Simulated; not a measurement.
# Na6O5Pb, a composed functional: a self-consistent calculation at fixed positions

Program: an electronic-structure code (development build), plane waves with its own PAW datasets. The cell is a known structure type with other elements put in, at an estimated volume, with no exact symmetry. It was generated, and needn't be a real material.

## Input

Lengths are in Å, energies in eV and positions fractional. Keys for the starting density, mixing and convergence are left out.

```yaml
crystal:
  lattice:
    - [-0.0303399, -0.06647082, 5.71931595]
    - [3.77013978, -3.88928727, 2.88476741]
    - [3.86552856, 3.95433615, -2.92693602]
  atoms:
    - { symbol: Na, position: [0.275154, 0.021816, 0.590208] }
    - { symbol: Na, position: [0.274176, 0.448925, 0.004407] }
    - { symbol: Na, position: [0.642575, 0.025492, 0.439446] }
    - { symbol: Na, position: [0.667981, 0.586873, 0.982623] }
    - { symbol: O, position: [0.036721, 0.220855, 0.309329] }
    - { symbol: O, position: [0.292391, 0.774519, 0.269225] }
    - { symbol: O, position: [0.970892, 0.724798, 0.701327] }
    - { symbol: O, position: [0.729253, 0.297662, 0.705211] }
    - { symbol: O, position: [0.432979, 0.034976, 0.989466] }
    - { symbol: Na, position: [0.741139, 0.488745, 0.510747] }
    - { symbol: Na, position: [0.234069, 0.519376, 0.495688] }
    - { symbol: Pb, position: [0.087825, 0.010642, 0.036828] }
kpoints:
  mp_grid: { grid: [4, 4, 4], shift: [0.0, 0.5, 0.0] }
magnetization:
  spin_polarized: false
scf:
  occupations: { method: fermi_dirac, width: 0.0297 }
  lower_state_search: "off"
hamiltonian:
  pseudopotentials: { kind: paw }
  xc: { exchange: { rpw86: 0.48, b88: 0.52 }, correlation: lda }
basis:
  ecutwfc: 420
```

## Result

- Free energy: -23979.9902 eV per cell, -1998.3325 eV per atom (its zero depends on the PAW datasets)
- Energy extrapolated to zero smearing: -23979.9902 eV per cell
- Valence electrons: 98
- k-points at the start of the run: 32
- Spin: not polarised

Electrons near each atom are the smooth valence density's integral over a sphere (radii in Å: Na 1.40, O 0.95, Pb 1.40). The spheres may overlap, only waves up to 11 Å⁻¹ are summed, and the values aren't ionic charges.

| Atom | Electrons |
|---|---|
| Na 1 | 8.86 |
| Na 2 | 8.50 |
| Na 3 | 8.57 |
| Na 4 | 8.39 |
| O 5 | 5.79 |
| O 6 | 5.84 |
| O 7 | 5.62 |
| O 8 | 5.66 |
| O 9 | 5.62 |
| Na 10 | 8.88 |
| Na 11 | 8.51 |
| Pb 12 | 12.63 |

Long-wave Fourier components of the smooth valence density, as the integral over the cell of the density times exp(-iG·r), in electrons:

| h k l | d, Å | Re | Im |
|---|---|---|---|
| 0 0 1 | 5.493 | -3.77 | 0.27 |
| 0 1 0 | 5.402 | 1.57 | -2.15 |
| 1 1 -1 | 4.659 | 8.63 | -2.76 |
| 1 0 -1 | 4.600 | 9.58 | -7.77 |
| 1 0 0 | 4.556 | 1.75 | -10.0 |
| 1 1 0 | 4.554 | 4.88 | -11.2 |
| 0 1 -1 | 3.887 | 3.17 | 7.69 |
| 0 1 1 | 3.817 | 2.75 | -2.95 |
| 1 1 -2 | 3.012 | -3.97 | 3.81 |
| 1 0 -2 | 2.980 | -4.61 | 0.52 |
| 1 2 -1 | 2.969 | 4.98 | 2.22 |
| 1 0 1 | 2.944 | -7.87 | -6.59 |
| 1 1 1 | 2.928 | -0.85 | -6.77 |
| 1 -1 0 | 2.928 | -1.88 | -7.48 |

This state isn't known to be the ground state.
